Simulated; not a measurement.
# Os2LuSi2, PBE: a self-consistent calculation at fixed positions

Program: an electronic-structure code (development build), plane waves with its own PAW datasets. The cell is disordered. It was generated, and needn't be a real material.

## Input

Lengths are in Å, energies in eV and positions fractional. Keys for the starting density, mixing and convergence are left out.

```yaml
crystal:
  lattice:
    - [4.006835, -0.197338, 0.463738]
    - [-0.685263, 4.382114, 0.480176]
    - [0.892297, 0.008841, 5.397795]
  atoms:
    - { symbol: Os, position: [0.165737, 0.955695, 0.600841] }
    - { symbol: Os, position: [0.836407, 0.952255, 0.092068] }
    - { symbol: Lu, position: [0.191814, 0.489572, 0.247419] }
    - { symbol: Si, position: [0.539063, 0.23301, 0.840088] }
    - { symbol: Si, position: [0.617357, 0.652247, 0.549922] }
kpoints:
  mp_grid: { grid: [5, 4, 4], shift: [0.5, 0.0, 0.5] }
magnetization:
  spin_polarized: false
scf:
  occupations: { method: fermi_dirac }
  lower_state_search: "off"
hamiltonian:
  pseudopotentials: { kind: paw }
  xc: pbe
basis:
  ecutwfc: 420
```

## Result

- Free energy: -38771.9138 eV per cell, -7754.3828 eV per atom (its zero depends on the PAW datasets)
- Energy extrapolated to zero smearing: -38771.8511 eV per cell
- Valence electrons: 65
- k-points at the start of the run: 40
- Spin: not polarised

Electrons near each atom are the smooth valence density's integral over a sphere (radii in Å: Os 1.40, Lu 1.40, Si 1.40). The spheres may overlap, only waves up to 11 Å⁻¹ are summed, and the values aren't ionic charges.

| Atom | Electrons |
|---|---|
| Os 1 | 14.87 |
| Os 2 | 14.81 |
| Lu 3 | 23.11 |
| Si 4 | 3.57 |
| Si 5 | 3.79 |

Long-wave Fourier components of the smooth valence density, as its integral over the cell times exp(-iG·r), in electrons:

| h k l | d, Å | Re | Im |
|---|---|---|---|
| 0 0 1 | 5.207 | -0.33 | -18.0 |
| 0 1 0 | 4.337 | 1.72 | 5.19 |
| 1 0 0 | 3.788 | 15.2 | -16.5 |
| 1 0 1 | 3.616 | -7.15 | 5.75 |
| 0 1 1 | 3.593 | 0.62 | 17.2 |
| 1 -1 0 | 3.226 | 5.21 | 13.2 |
| 0 1 -1 | 3.121 | 1.22 | -19.2 |
| 1 -1 1 | 2.943 | 27.9 | 14.2 |
| 1 0 -1 | 2.705 | 7.85 | 17.3 |
| 1 1 1 | 2.637 | 18.4 | 20.8 |
| 0 0 2 | 2.603 | -10.1 | -14.7 |
| 1 1 0 | 2.585 | 0.77 | 16.3 |
| 1 -1 -1 | 2.578 | -20.0 | 7.39 |
| 1 0 2 | 2.523 | -3.60 | 7.83 |

This state isn't known to be the ground state.
